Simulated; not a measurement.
# PbS, LDA: a self-consistent calculation at fixed positions

Program: an electronic-structure code (development build), plane waves with its own PAW datasets. The cell matches entry 9000001 of the Crystallography Open Database, at 1.011 times its volume per atom.

## Input

Lengths are in Å, energies in eV and positions fractional. Keys for the starting density, mixing and convergence are left out.

```yaml
crystal:
  lattice:
    - [0.0, 2.97620182, 2.97620182]
    - [2.97620182, 0.0, 2.97620182]
    - [2.97620182, 2.97620182, 0.0]
  atoms:
    - { symbol: Pb, position: [0.0, 0.0, 0.0] }
    - { symbol: S, position: [0.5, 0.5, 0.5] }
kpoints:
  mp_grid: { grid: [5, 5, 5], shift: [0.0, 0.0, 0.0] }
magnetization:
  spin_polarized: false
scf:
  occupations: { method: fermi_dirac }
  lower_state_search: "off"
hamiltonian:
  pseudopotentials: { kind: paw }
  xc: lda
basis:
  ecutwfc: 420
```

## Result

- Free energy: -12472.9403 eV per cell, -6236.4701 eV per atom (its zero depends on the PAW datasets)
- Energy extrapolated to zero smearing: -12472.9400 eV per cell
- Valence electrons: 20
- k-points at the start of the run: 10
- Spin: not polarised

Electrons near each atom are the smooth valence density's integral over a sphere (radii in Å: Pb 1.40, S 1.32). The spheres may overlap, only waves up to 11 Å⁻¹ are summed, and the values aren't ionic charges.

| Atom | Electrons |
|---|---|
| Pb 1 | 11.87 |
| S 2 | 5.19 |

Long-wave Fourier components of the smooth valence density, as its integral over the cell times exp(-iG·r), in electrons:

| h k l | d, Å | Re | Im |
|---|---|---|---|
| 1 1 1 | 3.437 | 5.20 | 0.00 |
| 0 0 1 | 3.437 | 5.20 | 0.00 |
| 0 1 0 | 3.437 | 5.20 | 0.00 |
| 1 0 0 | 3.437 | 5.20 | 0.00 |
| 0 1 1 | 2.976 | 9.98 | 0.00 |
| 1 0 1 | 2.976 | 9.98 | 0.00 |
| 1 1 0 | 2.976 | 9.98 | 0.00 |
| 1 2 1 | 2.104 | 5.65 | 0.00 |
| 2 1 1 | 2.104 | 5.65 | 0.00 |
| 0 1 -1 | 2.104 | 5.65 | 0.00 |
| 1 0 -1 | 2.104 | 5.65 | 0.00 |
| 1 1 2 | 2.104 | 5.65 | 0.00 |
| 1 -1 0 | 2.104 | 5.65 | 0.00 |
| 0 1 2 | 1.795 | 3.08 | 0.00 |

This state isn't known to be the ground state.
